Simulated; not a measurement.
# Al2Na2Ni2, r2SCAN: a self-consistent calculation at fixed positions

Program: an electronic-structure code (development build), plane waves with its own PAW datasets. The cell is a known structure type with other elements put in, at an estimated volume. It was generated, and needn't be a real material.

## Input

Lengths are in Å, energies in eV and positions fractional. Keys for the starting density, mixing and convergence are left out.

```yaml
crystal:
  lattice:
    - [1.597473, 2.766901, 0.0]
    - [-1.597473, 2.766901, 0.0]
    - [0.0, 0.0, 10.44828]
  atoms:
    - { symbol: Al, position: [0.0, 0.0, 4.0e-05] }
    - { symbol: Al, position: [0.0, 0.0, 0.50004] }
    - { symbol: Na, position: [0.3333, 0.3334, 0.2466] }
    - { symbol: Na, position: [0.6666, 0.6667, 0.7466] }
    - { symbol: Ni, position: [0.6667, 0.6666, 0.098] }
    - { symbol: Ni, position: [0.3334, 0.3333, 0.598] }
kpoints:
  mp_grid: { grid: [6, 6, 2], shift: [0.0, 0.0, 0.0] }
magnetization:
  spin_polarized: false
scf:
  occupations: { method: fermi_dirac }
  lower_state_search: "off"
hamiltonian:
  pseudopotentials: { kind: paw }
  xc: r2scan
basis:
  ecutwfc: 500
```

## Result

- Free energy: -15744.4704 eV per cell, -2624.0784 eV per atom (its zero depends on the PAW datasets)
- Energy extrapolated to zero smearing: -15744.4232 eV per cell
- Valence electrons: 60
- k-points at the start of the run: 26
- Spin: not polarised

Electrons near each atom are the smooth valence density's integral over a sphere (radii in Å: Al 1.40, Na 1.40, Ni 1.38). The spheres may overlap, only waves up to 11 Å⁻¹ are summed, and the values aren't ionic charges.

| Atom | Electrons |
|---|---|
| Al 1 | 2.82 |
| Al 2 | 2.82 |
| Na 3 | 8.63 |
| Na 4 | 8.63 |
| Ni 5 | 18.15 |
| Ni 6 | 18.15 |

Long-wave Fourier components of the smooth valence density, as its integral over the cell times exp(-iG·r), in electrons:

| h k l | d, Å | Re | Im |
|---|---|---|---|
| 0 0 2 | 5.224 | -1.23 | -31.6 |
| 0 1 0 | 2.767 | -18.9 | 0.00 |
| 1 0 0 | 2.767 | -18.9 | 0.00 |
| 1 1 0 | 2.767 | -18.9 | 0.00 |
| 0 1 1 | 2.675 | 1.87 | 18.1 |
| 0 1 -1 | 2.675 | -1.88 | 18.0 |
| 1 0 1 | 2.675 | 1.88 | 18.0 |
| 1 0 -1 | 2.675 | -1.87 | 18.1 |
| 1 1 1 | 2.675 | -1.87 | -18.1 |
| 1 1 -1 | 2.675 | 1.87 | -18.1 |
| 0 0 4 | 2.612 | -6.74 | -15.1 |
| 0 1 2 | 2.445 | 2.06 | 11.6 |
| 0 1 -2 | 2.445 | 2.07 | -11.6 |
| 1 0 2 | 2.445 | 2.07 | 11.6 |

This state isn't known to be the ground state.
